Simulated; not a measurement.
# Cu2Sn2O6, LDA +U: a self-consistent calculation at fixed positions

Program: an electronic-structure code (development build), plane waves with its own PAW datasets. The cell is a known structure type with other elements put in, at an estimated volume. It was generated, and needn't be a real material.

## Input

Lengths are in Å, energies in eV and positions fractional. Keys for the starting density, mixing and convergence are left out.

```yaml
crystal:
  lattice:
    - [2.486148, 4.30613, 0.0]
    - [-2.486148, 4.30613, 0.0]
    - [-2.486148, 1.435373, 4.752196]
  atoms:
    - { symbol: Cu, position: [0.36029, 0.27942, 0.08087] }
    - { symbol: Cu, position: [0.63971, 0.72058, 0.91913] }
    - { symbol: Sn, position: [0.15773, 0.68454, 0.47319] }
    - { symbol: Sn, position: [0.84227, 0.31546, 0.52681] }
    - { symbol: O, position: [0.56256, 0.23448, 0.71868] }
    - { symbol: O, position: [0.20296, 0.84388, 0.71868] }
    - { symbol: O, position: [0.95316, 0.48428, 0.71868] }
    - { symbol: O, position: [0.43744, 0.76552, 0.28132] }
    - { symbol: O, position: [0.79704, 0.15612, 0.28132] }
    - { symbol: O, position: [0.04684, 0.51572, 0.28132] }
kpoints:
  mp_grid: { grid: [5, 5, 4], shift: [0.0, 0.5, 0.5] }
magnetization:
  spin_polarized: true
scf:
  occupations: { method: fermi_dirac, width: 0.0105 }
hamiltonian:
  pseudopotentials: { kind: paw }
  xc: lda
  hubbard:
    projectors: all-electron-ortho-atomic
    sites:
      - { species: Cu, l: d, u_eff: 1.23 }
      - { species: O, l: p, u_eff: 0.0 }
    v: [{ species: [Cu, O], l: [d, p], v: 0.57, r_cut: 2.514 }]
basis:
  ecutwfc: 420
```

## Result

- Free energy: -28192.5270 eV per cell, -2819.2527 eV per atom (its zero depends on the PAW datasets)
- Energy extrapolated to zero smearing: -28192.5260 eV per cell
- Valence electrons: 102
- k-points at the start of the run: 50
- Spin: collinear
- Total spin moment of the cell: about 2.0 μB

Electrons near each atom are the smooth valence density's integral over a sphere (radii in Å: Cu 1.40, Sn 1.40, O 0.95). The spheres may overlap, only waves up to 11 Å⁻¹ are summed, and the values aren't ionic charges. The spin moments are the program's own, from other spheres that don't overlap.

| Atom | Electrons | Spin moment, μB |
|---|---|---|
| Cu 1 | 18.41 | 0.56 |
| Cu 2 | 18.41 | 0.56 |
| Sn 3 | 14.37 | 0.01 |
| Sn 4 | 14.37 | 0.01 |
| O 5 | 5.87 | 0.13 |
| O 6 | 5.87 | 0.13 |
| O 7 | 5.87 | 0.13 |
| O 8 | 5.87 | 0.13 |
| O 9 | 5.87 | 0.13 |
| O 10 | 5.87 | 0.13 |

Long-wave Fourier components of the smooth valence density, as its integral over the cell times exp(-iG·r), in electrons:

| h k l | d, Å | Re | Im |
|---|---|---|---|
| 0 0 1 | 4.752 | 1.73 | 0.00 |
| 1 1 0 | 4.122 | -6.30 | 0.00 |
| 0 1 1 | 4.122 | -6.30 | 0.00 |
| 1 0 0 | 4.122 | -6.30 | 0.00 |
| 1 0 -1 | 3.686 | -16.6 | 0.00 |
| 0 1 0 | 3.686 | -16.6 | 0.00 |
| 1 1 1 | 3.686 | -16.6 | 0.00 |
| 0 1 2 | 2.746 | -34.2 | 0.00 |
| 1 0 1 | 2.746 | -34.2 | 0.00 |
| 1 1 -1 | 2.746 | -34.2 | 0.00 |
| 1 -1 -1 | 2.486 | 29.1 | 0.00 |
| 1 2 1 | 2.486 | 29.1 | 0.00 |
| 2 1 0 | 2.486 | 29.1 | 0.00 |
| 0 1 -1 | 2.377 | 9.89 | 0.00 |

This state isn't known to be the ground state.
